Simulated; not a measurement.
# K2Yb2Si2B7, a composed functional: a self-consistent calculation at fixed positions

Program: an electronic-structure code (development build), plane waves with its own PAW datasets. The cell is a crystal's, with a point defect. It was generated, and needn't be a real material.

## Input

Lengths are in Å, energies in eV and positions fractional. Keys for the starting density, mixing and convergence are left out.

```yaml
crystal:
  lattice:
    - [5.549549, 0.075416, 0.083911]
    - [0.078294, 5.808969, 0.013312]
    - [-2.229932, -0.015234, 7.057093]
  atoms:
    - { symbol: K, position: [0.230122, 0.166593, 0.076278] }
    - { symbol: K, position: [0.719107, 0.666887, 0.935368] }
    - { symbol: Yb, position: [0.235898, 0.166293, 0.538393] }
    - { symbol: Yb, position: [0.800042, 0.683983, 0.482701] }
    - { symbol: Si, position: [0.220249, 0.688509, 0.343923] }
    - { symbol: Si, position: [0.799332, 0.259463, 0.670432] }
    - { symbol: B, position: [0.977707, 0.468711, 0.308365] }
    - { symbol: B, position: [0.977133, 0.957745, 0.724018] }
    - { symbol: B, position: [0.013144, 0.418053, 0.738028] }
    - { symbol: B, position: [0.552649, 0.213873, 0.816671] }
    - { symbol: B, position: [0.437279, 0.710756, 0.185784] }
    - { symbol: B, position: [0.430907, 0.760834, 0.565599] }
    - { symbol: B, position: [0.544794, 0.271676, 0.456146] }
kpoints:
  mp_grid: { grid: [4, 3, 3], shift: [0.5, 0.0, 0.5] }
magnetization:
  spin_polarized: false
scf:
  occupations: { method: fermi_dirac }
  lower_state_search: "off"
hamiltonian:
  pseudopotentials: { kind: paw }
  xc:
    exchange: { pbe: { weight: 1.0, kappa: 0.945, mu: 0.1354 } }
    correlation: { pbe: { weight: 1.0, beta: 0.0398 } }
basis:
  ecutwfc: 420
```

## Result

- Free energy: -32744.1869 eV per cell, -2518.7836 eV per atom (its zero depends on the PAW datasets)
- Energy extrapolated to zero smearing: -32744.0280 eV per cell
- Valence electrons: 95
- k-points at the start of the run: 18
- Spin: not polarised

Electrons near each atom are the smooth valence density's integral over a sphere (radii in Å: K 1.40, Yb 1.40, Si 1.40, B 1.15). The spheres may overlap, only waves up to 11 Å⁻¹ are summed, and the values aren't ionic charges.

| Atom | Electrons |
|---|---|
| K 1 | 7.92 |
| K 2 | 7.96 |
| Yb 3 | 22.48 |
| Yb 4 | 22.46 |
| Si 5 | 4.29 |
| Si 6 | 5.04 |
| B 7 | 2.74 |
| B 8 | 2.50 |
| B 9 | 3.06 |
| B 10 | 2.44 |
| B 11 | 2.47 |
| B 12 | 2.73 |
| B 13 | 2.82 |

Long-wave Fourier components of the smooth valence density, as its integral over the cell times exp(-iG·r), in electrons:

| h k l | d, Å | Re | Im |
|---|---|---|---|
| 0 0 1 | 7.090 | -36.9 | 5.66 |
| 0 1 0 | 5.807 | -1.65 | -0.18 |
| 1 0 0 | 5.316 | 7.31 | -1.07 |
| 1 0 -1 | 4.996 | -4.37 | -0.39 |
| 0 1 1 | 4.502 | 6.73 | 3.11 |
| 0 1 -1 | 4.484 | -7.79 | -5.16 |
| 1 1 0 | 3.975 | -39.7 | -20.8 |
| 1 -1 0 | 3.869 | 34.4 | -22.9 |
| 1 1 -1 | 3.830 | 21.4 | 5.51 |
| 1 0 1 | 3.766 | -9.60 | 1.80 |
| 1 -1 -1 | 3.746 | -18.1 | 12.7 |
| 0 0 2 | 3.545 | 34.9 | -4.93 |
| 1 0 -2 | 3.440 | 20.6 | 1.38 |
| 1 1 1 | 3.191 | 22.7 | 4.93 |

This state isn't known to be the ground state.
